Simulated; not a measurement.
# Sm4In2, r2SCAN +U: a self-consistent calculation at fixed positions

Program: an electronic-structure code (development build), plane waves with its own PAW datasets. The cell is strained, with displaced atoms. It was generated, and needn't be a real material.

## Input

Lengths are in Å, energies in eV and positions fractional. Keys for the starting density, mixing and convergence are left out.

```yaml
crystal:
  lattice:
    - [2.724544, 4.83385, 0.12093]
    - [-2.859772, 4.911924, -0.07327]
    - [0.24234, 0.034337, 6.539293]
  atoms:
    - { symbol: Sm, position: [0.273669, 0.35064, 0.775246] }
    - { symbol: Sm, position: [0.668311, 0.670998, 0.244566] }
    - { symbol: In, position: [0.305038, 0.369899, 0.252385] }
    - { symbol: In, position: [0.679589, 0.67365, 0.768644] }
    - { symbol: Sm, position: [0.019422, 0.024177, 0.046244] }
    - { symbol: Sm, position: [0.974115, 0.960034, 0.52382] }
kpoints:
  mp_grid: { grid: [4, 4, 3], shift: [0.0, 0.0, 0.0] }
magnetization:
  spin_polarized: true
scf:
  occupations: { method: gaussian, width: 0.0577 }
hamiltonian:
  pseudopotentials: { kind: paw }
  xc: r2scan
  hubbard:
    projectors: all-electron-ortho-atomic
    sites: [{ species: Sm, l: f, u_eff: 4.78 }]
basis:
  ecutwfc: 500
```

## Result

- Free energy: -44256.1684 eV per cell, -7376.0281 eV per atom (its zero depends on the PAW datasets)
- Energy extrapolated to zero smearing: -44256.1657 eV per cell
- Valence electrons: 90
- k-points at the start of the run: 26
- Spin: collinear
- Total spin moment of the cell: about 12.7 μB

Electrons near each atom are the smooth valence density's integral over a sphere (radii in Å: Sm 1.40, In 1.40). The spheres may overlap, only waves up to 11 Å⁻¹ are summed, and the values aren't ionic charges. The spin moments are the program's own, from other spheres that don't overlap.

| Atom | Electrons | Spin moment, μB |
|---|---|---|
| Sm 1 | 13.92 | 5.92 |
| Sm 2 | 13.92 | -5.96 |
| In 3 | 11.61 | 0.01 |
| In 4 | 11.62 | -0.06 |
| Sm 5 | 13.91 | 6.01 |
| Sm 6 | 13.89 | 6.03 |

Long-wave Fourier components of the smooth valence density, as its integral over the cell times exp(-iG·r), in electrons:

| h k l | d, Å | Re | Im |
|---|---|---|---|
| 0 0 1 | 6.527 | 3.40 | -2.14 |
| 0 1 0 | 4.897 | -1.10 | 3.76 |
| 1 1 0 | 4.871 | -3.31 | 0.82 |
| 1 0 0 | 4.778 | 8.38 | -1.31 |
| 0 1 -1 | 4.030 | -4.15 | -3.75 |
| 1 0 1 | 3.986 | 1.23 | -1.83 |
| 1 1 1 | 3.926 | -4.40 | -12.0 |
| 1 1 -1 | 3.882 | 0.73 | -2.47 |
| 0 1 1 | 3.813 | 0.61 | -4.72 |
| 1 0 -1 | 3.737 | -3.30 | -4.58 |
| 0 0 2 | 3.263 | -17.5 | -3.53 |
| 1 2 0 | 2.841 | 44.7 | -0.70 |
| 0 1 -2 | 2.791 | 29.7 | 8.03 |
| 1 -1 0 | 2.786 | 45.4 | 5.95 |

A later search on this cell and these settings reached a lower state, so the state above isn't the ground state. An open f shell has many self-consistent states, and a run often ends in a higher one.
